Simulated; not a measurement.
# NBi, r2SCAN: a self-consistent calculation at fixed positions

Program: an electronic-structure code (development build), plane waves with its own PAW datasets. The system is an isolated atom, molecule or cluster in a periodic box.

## Input

Lengths are in Å, energies in eV and positions fractional. Keys for the starting density, mixing and convergence are left out.

```yaml
crystal:
  lattice:
    - [10.298404, 0.0, 0.0]
    - [0.0, 10.298404, 0.0]
    - [0.0, 0.0, 10.298404]
  atoms:
    - { symbol: "N", position: [0.5, 0.5, 0.383116955], spin: 1.0 }
    - { symbol: Bi, position: [0.5, 0.5, 0.616883045], spin: 1.0 }
kpoints:
  mp_grid: { grid: [1, 1, 1], shift: [0.0, 0.0, 0.0] }
magnetization:
  spin_polarized: true
scf:
  occupations: { method: fermi_dirac }
hamiltonian:
  pseudopotentials: { kind: paw }
  xc: r2scan
basis:
  ecutwfc: 500
```

## Result

- Free energy: -12790.4541 eV per cell, -6395.2270 eV per atom (its zero depends on the PAW datasets)
- Energy extrapolated to zero smearing: -12790.4541 eV per cell
- Valence electrons: 20
- k-points at the start of the run: 1
- Spin: collinear
- Total spin moment of the cell: about 0.0 μB

Electrons near each atom are the smooth valence density's integral over a sphere (radii in Å: N 1.02, Bi 1.40). The spheres may overlap, only waves up to 11 Å⁻¹ are summed, and the values aren't ionic charges. The spin moments are the program's own, from other spheres that don't overlap.

| Atom | Electrons | Spin moment, μB |
|---|---|---|
| N 1 | 4.21 | 1.73 |
| Bi 2 | 12.67 | -0.36 |

Long-wave Fourier components of the smooth valence density, as its integral over the cell times exp(-iG·r), in electrons:

| h k l | d, Å | Re | Im |
|---|---|---|---|
| 0 0 1 | 10.298 | -14.0 | 5.91 |
| 0 1 0 | 10.298 | -18.9 | 0.00 |
| 1 0 0 | 10.298 | -18.9 | 0.00 |
| 0 1 1 | 7.282 | 13.2 | -5.51 |
| 0 1 -1 | 7.282 | 13.2 | 5.51 |
| 1 0 1 | 7.282 | 13.2 | -5.51 |
| 1 0 -1 | 7.282 | 13.2 | 5.51 |
| 1 1 0 | 7.282 | 17.8 | 0.00 |
| 1 -1 0 | 7.282 | 17.8 | 0.00 |
| 1 1 1 | 5.946 | -12.5 | 5.14 |
| 1 1 -1 | 5.946 | -12.5 | -5.14 |
| 1 -1 1 | 5.946 | -12.5 | 5.14 |
| 1 -1 -1 | 5.946 | -12.5 | -5.14 |
| 0 0 2 | 5.149 | 1.59 | -7.20 |

This state isn't known to be the ground state.
